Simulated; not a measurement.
# Ru3NaB, PBE: a self-consistent calculation at fixed positions

Program: an electronic-structure code (development build), plane waves with its own PAW datasets. The cell is a known structure type with other elements put in, at an estimated volume. It was generated, and needn't be a real material.

## Input

Lengths are in Å, energies in eV and positions fractional. Keys for the starting density, mixing and convergence are left out.

```yaml
crystal:
  lattice:
    - [4.063832, 0.0, 0.0]
    - [0.0, 4.063832, 0.0]
    - [0.0, 0.0, 4.063832]
  atoms:
    - { symbol: Ru, position: [0.0, 0.5, 0.5] }
    - { symbol: Ru, position: [0.5, 0.0, 0.5] }
    - { symbol: Ru, position: [0.5, 0.5, 0.0] }
    - { symbol: Na, position: [0.0, 0.0, 0.0] }
    - { symbol: B, position: [0.5, 0.5, 0.5] }
kpoints:
  mp_grid: { grid: [5, 5, 5], shift: [0.0, 0.0, 0.0] }
magnetization:
  spin_polarized: false
scf:
  occupations: { method: fermi_dirac }
  lower_state_search: "off"
hamiltonian:
  pseudopotentials: { kind: paw }
  xc: pbe
basis:
  ecutwfc: 420
```

## Result

- Free energy: -19275.7884 eV per cell, -3855.1577 eV per atom (its zero depends on the PAW datasets)
- Energy extrapolated to zero smearing: -19275.6735 eV per cell
- Valence electrons: 60
- k-points at the start of the run: 10
- Spin: not polarised

Electrons near each atom are the smooth valence density's integral over a sphere (radii in Å: Ru 1.40, Na 1.40, B 1.15). The spheres may overlap, only waves up to 11 Å⁻¹ are summed, and the values aren't ionic charges.

| Atom | Electrons |
|---|---|
| Ru 1 | 15.33 |
| Ru 2 | 15.33 |
| Ru 3 | 15.33 |
| Na 4 | 8.75 |
| B 5 | 3.92 |

Long-wave Fourier components of the smooth valence density, as its integral over the cell times exp(-iG·r), in electrons:

| h k l | d, Å | Re | Im |
|---|---|---|---|
| 0 0 1 | 4.064 | -6.47 | 0.00 |
| 0 1 0 | 4.064 | -6.47 | 0.00 |
| 1 0 0 | 4.064 | -6.47 | 0.00 |
| 0 1 1 | 2.874 | -1.34 | 0.00 |
| 0 1 -1 | 2.874 | -1.34 | 0.00 |
| 1 0 1 | 2.874 | -1.34 | 0.00 |
| 1 0 -1 | 2.874 | -1.34 | 0.00 |
| 1 1 0 | 2.874 | -1.34 | 0.00 |
| 1 -1 0 | 2.874 | -1.34 | 0.00 |
| 1 1 1 | 2.346 | 26.9 | 0.00 |
| 1 1 -1 | 2.346 | 26.9 | 0.00 |
| 1 -1 1 | 2.346 | 26.9 | 0.00 |
| 1 -1 -1 | 2.346 | 26.9 | 0.00 |
| 0 0 2 | 2.032 | 23.7 | 0.00 |

This state isn't known to be the ground state.
